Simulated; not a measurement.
# MnKNa2O2, a composed functional: a self-consistent calculation at fixed positions

Program: an electronic-structure code (development build), plane waves with its own PAW datasets. The cell is a known structure type with other elements put in, at an estimated volume. It was generated, and needn't be a real material.

## Input

Lengths are in Å, energies in eV and positions fractional. Keys for the starting density, mixing and convergence are left out.

```yaml
crystal:
  lattice:
    - [0.0, 4.29972217, 0.0]
    - [4.29972217, 0.0, 0.0]
    - [2.14986059, 2.14986059, -5.41117106]
  atoms:
    - { symbol: Mn, position: [0.0, 0.0, 0.0], spin: 4.5 }
    - { symbol: K, position: [0.581, 0.581, 0.838] }
    - { symbol: Na, position: [0.266, 0.766, 0.468] }
    - { symbol: Na, position: [0.766, 0.266, 0.468] }
    - { symbol: O, position: [0.833, 0.833, 0.334] }
    - { symbol: O, position: [0.159, 0.159, 0.682] }
kpoints:
  mp_grid: { grid: [3, 3, 2], shift: [0, 0, 0] }
magnetization:
  spin_polarized: true
scf:
  occupations: { method: fermi_dirac, width: 0.0398 }
hamiltonian:
  pseudopotentials: { kind: paw }
  xc: { preset: r2scan0, exx: 0.051 }
basis:
  ecutwfc: 500
```

## Result

The hybrid ran on the mesh above. Its free energy and density were then corrected to a 5×5×4 mesh, by adding the change that an r2SCAN run showed between the two meshes.

- Free energy: -9562.5623 eV per cell, -1593.7604 eV per atom (its zero depends on the PAW datasets)
- Valence electrons: 54
- k-points at the start of the run: 8
- Spin: collinear
- Total spin moment of the cell: about 4.0 μB

Electrons near each atom are the smooth valence density's integral over a sphere (radii in Å: Mn 1.40, K 1.40, Na 1.40, O 0.95). The spheres may overlap, only waves up to 11 Å⁻¹ are summed, and the values aren't ionic charges. The spin moments are the program's own, from other spheres that don't overlap.

| Atom | Electrons | Spin moment, μB |
|---|---|---|
| Mn 1 | 15.25 | 3.06 |
| K 2 | 7.91 | -0.01 |
| Na 3 | 8.47 | 0.00 |
| Na 4 | 8.47 | 0.00 |
| O 5 | 5.74 | 0.06 |
| O 6 | 5.75 | 0.07 |

Long-wave Fourier components of the smooth valence density, as its integral over the cell times exp(-iG·r), in electrons:

| h k l | d, Å | Re | Im |
|---|---|---|---|
| 0 0 1 | 5.411 | -3.92 | 3.17 |
| 0 1 0 | 3.996 | 12.0 | 3.20 |
| 0 1 1 | 3.996 | 12.0 | -3.20 |
| 1 0 0 | 3.996 | 12.0 | 3.20 |
| 1 0 1 | 3.996 | 12.0 | -3.20 |
| 1 1 1 | 3.040 | 11.3 | 0.00 |
| 1 -1 0 | 3.040 | 11.3 | 0.00 |
| 0 1 2 | 2.764 | 0.96 | -4.00 |
| 1 0 2 | 2.764 | 0.96 | -4.00 |
| 0 1 -1 | 2.764 | 0.96 | 4.00 |
| 1 0 -1 | 2.764 | 0.96 | 4.00 |
| 0 0 2 | 2.706 | 14.6 | 9.61 |
| 1 1 0 | 2.651 | 20.4 | -6.54 |
| 1 1 2 | 2.651 | 20.4 | 6.54 |

This state isn't known to be the ground state.
